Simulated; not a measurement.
# LuBi2O4BrCl, r2SCAN: a self-consistent calculation at fixed positions

Program: an electronic-structure code (development build), plane waves with its own PAW datasets. The cell is a crystal's, with a point defect. It was generated, and needn't be a real material.

## Input

Lengths are in Å, energies in eV and positions fractional. Keys for the starting density, mixing and convergence are left out.

```yaml
crystal:
  lattice:
    - [3.963161, 0.010906, -0.000577]
    - [0.010906, 3.955692, -0.042282]
    - [-0.00137, -0.1004, 9.368935]
  atoms:
    - { symbol: Lu, position: [0.999172, 0.999308, 0.994321] }
    - { symbol: Bi, position: [0.503069, 0.499183, 0.728796] }
    - { symbol: Bi, position: [0.498143, 0.485097, 0.269203] }
    - { symbol: O, position: [0.499085, 0.000609, 0.857078] }
    - { symbol: O, position: [0.999563, 0.497438, 0.85814] }
    - { symbol: O, position: [0.509905, 0.996798, 0.145092] }
    - { symbol: O, position: [0.003345, 0.490198, 0.142505] }
    - { symbol: Br, position: [0.001872, 0.998426, 0.495819] }
    - { symbol: Cl, position: [0.490434, 0.765355, 0.500443] }
kpoints:
  mp_grid: { grid: [5, 5, 2], shift: [0.0, 0.5, 0.0] }
magnetization:
  spin_polarized: false
scf:
  occupations: { method: fermi_dirac }
  lower_state_search: "off"
hamiltonian:
  pseudopotentials: { kind: paw }
  xc: r2scan
basis:
  ecutwfc: 500
```

## Result

- Free energy: -45715.7749 eV per cell, -5079.5305 eV per atom (its zero depends on the PAW datasets)
- Energy extrapolated to zero smearing: -45715.7428 eV per cell
- Valence electrons: 93
- k-points at the start of the run: 26
- Spin: not polarised

Electrons near each atom are the smooth valence density's integral over a sphere (radii in Å: Lu 1.40, Bi 1.40, O 0.95, Br 1.40, Cl 1.28). The spheres may overlap, only waves up to 11 Å⁻¹ are summed, and the values aren't ionic charges.

| Atom | Electrons |
|---|---|
| Lu 1 | 22.79 |
| Bi 2 | 12.76 |
| Bi 3 | 12.78 |
| O 4 | 5.69 |
| O 5 | 5.68 |
| O 6 | 5.68 |
| O 7 | 5.67 |
| Br 8 | 6.49 |
| Cl 9 | 6.83 |

Long-wave Fourier components of the smooth valence density, as its integral over the cell times exp(-iG·r), in electrons:

| h k l | d, Å | Re | Im |
|---|---|---|---|
| 0 0 1 | 9.367 | 22.1 | 0.59 |
| 0 0 2 | 4.684 | 4.51 | 1.47 |
| 1 0 0 | 3.963 | -0.69 | 0.06 |
| 0 1 0 | 3.955 | 4.45 | 3.39 |
| 0 1 -1 | 3.672 | 18.1 | -4.84 |
| 1 0 -1 | 3.650 | 22.2 | -0.10 |
| 1 0 1 | 3.650 | 22.0 | 1.09 |
| 0 1 1 | 3.616 | 16.3 | -3.75 |
| 0 0 3 | 3.122 | 0.07 | 2.03 |
| 0 1 -2 | 3.054 | 35.7 | 2.92 |
| 1 0 -2 | 3.026 | 31.9 | -1.82 |
| 1 0 2 | 3.025 | 32.3 | 1.31 |
| 0 1 2 | 2.990 | 35.2 | 5.96 |
| 1 1 0 | 2.807 | 16.1 | -2.43 |

This state isn't known to be the ground state.
